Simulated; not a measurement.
# CrZn3, a composed functional: a self-consistent calculation at fixed positions

Program: an electronic-structure code (development build), plane waves with its own PAW datasets. The cell is a known structure type with other elements put in, at an estimated volume. It was generated, and needn't be a real material.

## Input

Lengths are in Å, energies in eV and positions fractional. Keys for the starting density, mixing and convergence are left out.

```yaml
crystal:
  lattice:
    - [3.71865, 0.0, 0.0]
    - [0.0, 3.71865, 0.0]
    - [0.0, 0.0, 3.71865]
  atoms:
    - { symbol: Cr, position: [0.0, 0.0, 0.0], spin: 3.0 }
    - { symbol: Zn, position: [0.0, 0.5, 0.5], spin: 0.0 }
    - { symbol: Zn, position: [0.5, 0.0, 0.5], spin: 0.0 }
    - { symbol: Zn, position: [0.5, 0.5, 0.0], spin: 0.0 }
kpoints:
  mp_grid: { grid: [5, 5, 5], shift: [0, 0, 0] }
magnetization:
  spin_polarized: true
scf:
  occupations: { method: fermi_dirac }
hamiltonian:
  pseudopotentials: { kind: paw }
  xc:
    exchange: pbe
    correlation: pbe
    exx: { coeff: 0.308, omega: 0.183 }
basis:
  ecutwfc: 420
```

## Result

- Free energy: -13332.8703 eV per cell, -3333.2176 eV per atom (its zero depends on the PAW datasets)
- Energy extrapolated to zero smearing: -13332.8436 eV per cell
- Valence electrons: 50
- k-points at the start of the run: 10
- Spin: collinear
- Total spin moment of the cell: about 3.7 μB

Electrons near each atom are the smooth valence density's integral over a sphere (radii in Å: Cr 1.40, Zn 1.40). The spheres may overlap, only waves up to 11 Å⁻¹ are summed, and the values aren't ionic charges. The spin moments are the program's own, from other spheres that don't overlap.

| Atom | Electrons | Spin moment, μB |
|---|---|---|
| Cr 1 | 13.42 | 3.56 |
| Zn 2 | 11.67 | -0.04 |
| Zn 3 | 11.67 | -0.04 |
| Zn 4 | 11.67 | -0.04 |

Long-wave Fourier components of the smooth valence density, as its integral over the cell times exp(-iG·r), in electrons:

| h k l | d, Å | Re | Im |
|---|---|---|---|
| 0 0 1 | 3.719 | 1.28 | 0.00 |
| 0 1 0 | 3.719 | 1.28 | 0.00 |
| 1 0 0 | 3.719 | 1.28 | 0.00 |
| 0 1 1 | 2.630 | 0.74 | 0.00 |
| 0 1 -1 | 2.630 | 0.74 | 0.00 |
| 1 0 1 | 2.630 | 0.74 | 0.00 |
| 1 0 -1 | 2.630 | 0.74 | 0.00 |
| 1 1 0 | 2.630 | 0.74 | 0.00 |
| 1 -1 0 | 2.630 | 0.74 | 0.00 |
| 1 1 1 | 2.147 | 27.4 | 0.00 |
| 1 1 -1 | 2.147 | 27.4 | 0.00 |
| 1 -1 1 | 2.147 | 27.4 | 0.00 |
| 1 -1 -1 | 2.147 | 27.4 | 0.00 |
| 0 0 2 | 1.859 | 24.2 | 0.00 |

This state isn't known to be the ground state.
